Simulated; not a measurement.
# Na4Hg4, PBE: a self-consistent calculation at fixed positions

Program: an electronic-structure code (development build), plane waves with its own PAW datasets. The cell is strained, with displaced atoms. It was generated, and needn't be a real material.

## Input

Lengths are in Å, energies in eV and positions fractional. Keys for the starting density, mixing and convergence are left out.

```yaml
crystal:
  lattice:
    - [3.642365, 5.453495, -0.087128]
    - [3.607208, -5.430068, 0.05047]
    - [0.026563, 0.06644, -5.249837]
  atoms:
    - { symbol: Na, position: [0.357367, 0.690484, 0.72486] }
    - { symbol: Na, position: [0.609545, 0.286178, 0.227489] }
    - { symbol: Hg, position: [0.301012, 0.138111, 0.771345] }
    - { symbol: Hg, position: [0.757758, 0.845804, 0.262273] }
    - { symbol: Hg, position: [0.093738, 0.298918, 0.243352] }
    - { symbol: Hg, position: [0.89375, 0.718904, 0.702752] }
    - { symbol: Na, position: [0.843515, 0.202365, 0.773154] }
    - { symbol: Na, position: [0.225868, 0.829935, 0.269073] }
kpoints:
  mp_grid: { grid: [3, 3, 4], shift: [0.0, 0.0, 0.5] }
magnetization:
  spin_polarized: false
scf:
  occupations: { method: fermi_dirac }
  lower_state_search: "off"
hamiltonian:
  pseudopotentials: { kind: paw }
  xc: pbe
basis:
  ecutwfc: 420
```

## Result

- Free energy: -61200.8817 eV per cell, -7650.1102 eV per atom (its zero depends on the PAW datasets)
- Energy extrapolated to zero smearing: -61200.8446 eV per cell
- Valence electrons: 116
- k-points at the start of the run: 18
- Spin: not polarised

Electrons near each atom are the smooth valence density's integral over a sphere (radii in Å: Na 1.40, Hg 1.40). The spheres may overlap, only waves up to 11 Å⁻¹ are summed, and the values aren't ionic charges.

| Atom | Electrons |
|---|---|
| Na 1 | 8.26 |
| Na 2 | 8.27 |
| Hg 3 | 18.56 |
| Hg 4 | 18.59 |
| Hg 5 | 18.57 |
| Hg 6 | 18.59 |
| Na 7 | 8.31 |
| Na 8 | 8.31 |

Long-wave Fourier components of the smooth valence density, as its integral over the cell times exp(-iG·r), in electrons:

| h k l | d, Å | Re | Im |
|---|---|---|---|
| 1 0 0 | 6.050 | 18.2 | -0.44 |
| 0 1 0 | 6.016 | 14.1 | 0.58 |
| 1 -1 0 | 5.440 | 17.3 | -3.34 |
| 0 0 1 | 5.248 | -3.22 | -0.88 |
| 1 0 1 | 4.009 | 5.76 | -5.56 |
| 0 1 -1 | 3.966 | 6.61 | -11.8 |
| 0 1 1 | 3.944 | -3.79 | -10.7 |
| 1 0 -1 | 3.921 | -12.1 | -0.18 |
| 1 -1 1 | 3.826 | 23.0 | -0.20 |
| 1 -1 -1 | 3.731 | -25.6 | 3.35 |
| 1 1 0 | 3.625 | -20.9 | 1.49 |
| 2 -1 0 | 3.252 | 3.99 | 17.5 |
| 1 -2 0 | 3.236 | -0.05 | -11.7 |
| 2 0 0 | 3.025 | -23.8 | 13.5 |

This state isn't known to be the ground state.
